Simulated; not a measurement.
# Rb2PbCl6, PBE with spin-orbit coupling: a self-consistent calculation at fixed positions

Program: an electronic-structure code (development build), plane waves with its own PAW datasets. The cell is a known structure type with other elements put in, at an estimated volume. It was generated, and needn't be a real material.

## Input

Lengths are in Å, energies in eV and positions fractional. Keys for the starting density, mixing and convergence are left out.

```yaml
crystal:
  lattice:
    - [0.0, 5.199249, 5.199249]
    - [5.199249, 0.0, 5.199249]
    - [5.199249, 5.199249, 0.0]
  atoms:
    - { symbol: Rb, position: [0.25, 0.25, 0.25] }
    - { symbol: Rb, position: [0.75, 0.75, 0.75] }
    - { symbol: Pb, position: [0.0, 0.0, 0.0] }
    - { symbol: Cl, position: [0.76, 0.24, 0.24] }
    - { symbol: Cl, position: [0.24, 0.76, 0.24] }
    - { symbol: Cl, position: [0.24, 0.76, 0.76] }
    - { symbol: Cl, position: [0.76, 0.24, 0.76] }
    - { symbol: Cl, position: [0.24, 0.24, 0.76] }
    - { symbol: Cl, position: [0.76, 0.76, 0.24] }
kpoints:
  mp_grid: { grid: [3, 3, 3], shift: [0.0, 0.0, 0.0] }
magnetization:
  noncollinear: true
  spin_orbit: true
scf:
  occupations: { method: gaussian, width: 0.0156 }
hamiltonian:
  pseudopotentials: { kind: paw_fr }
  xc: pbe
basis:
  ecutwfc: 420
```

## Result

- Free energy: -24969.3212 eV per cell, -2774.3690 eV per atom (its zero depends on the PAW datasets)
- Energy extrapolated to zero smearing: -24969.3212 eV per cell
- Valence electrons: 74
- k-points at the start of the run: 4
- Spin: spinor wavefunctions, with every site's spin moment under 0.01 μB

Electrons near each atom are the smooth valence density's integral over a sphere (radii in Å: Rb 1.40, Pb 1.40, Cl 1.28). The spheres may overlap, only waves up to 11 Å⁻¹ are summed, and the values aren't ionic charges.

| Atom | Electrons |
|---|---|
| Rb 1 | 7.43 |
| Rb 2 | 7.43 |
| Pb 3 | 12.09 |
| Cl 4 | 6.20 |
| Cl 5 | 6.20 |
| Cl 6 | 6.20 |
| Cl 7 | 6.20 |
| Cl 8 | 6.20 |
| Cl 9 | 6.20 |

Long-wave Fourier components of the smooth valence density, as its integral over the cell times exp(-iG·r), in electrons:

| h k l | d, Å | Re | Im |
|---|---|---|---|
| 0 0 1 | 6.004 | 13.7 | 0.00 |
| 0 1 0 | 6.004 | 13.7 | 0.00 |
| 1 0 0 | 6.004 | 13.7 | 0.00 |
| 1 1 1 | 6.004 | 13.7 | 0.00 |
| 0 1 1 | 5.199 | 8.96 | 0.00 |
| 1 0 1 | 5.199 | 8.96 | 0.00 |
| 1 1 0 | 5.199 | 8.96 | 0.00 |
| 0 1 -1 | 3.676 | 10.3 | 0.00 |
| 1 0 -1 | 3.676 | 10.3 | 0.00 |
| 1 1 2 | 3.676 | 10.3 | 0.00 |
| 1 2 1 | 3.676 | 10.3 | 0.00 |
| 1 -1 0 | 3.676 | 10.3 | 0.00 |
| 2 1 1 | 3.676 | 10.3 | 0.00 |
| 0 1 2 | 3.135 | 7.25 | 0.00 |

This state isn't known to be the ground state.
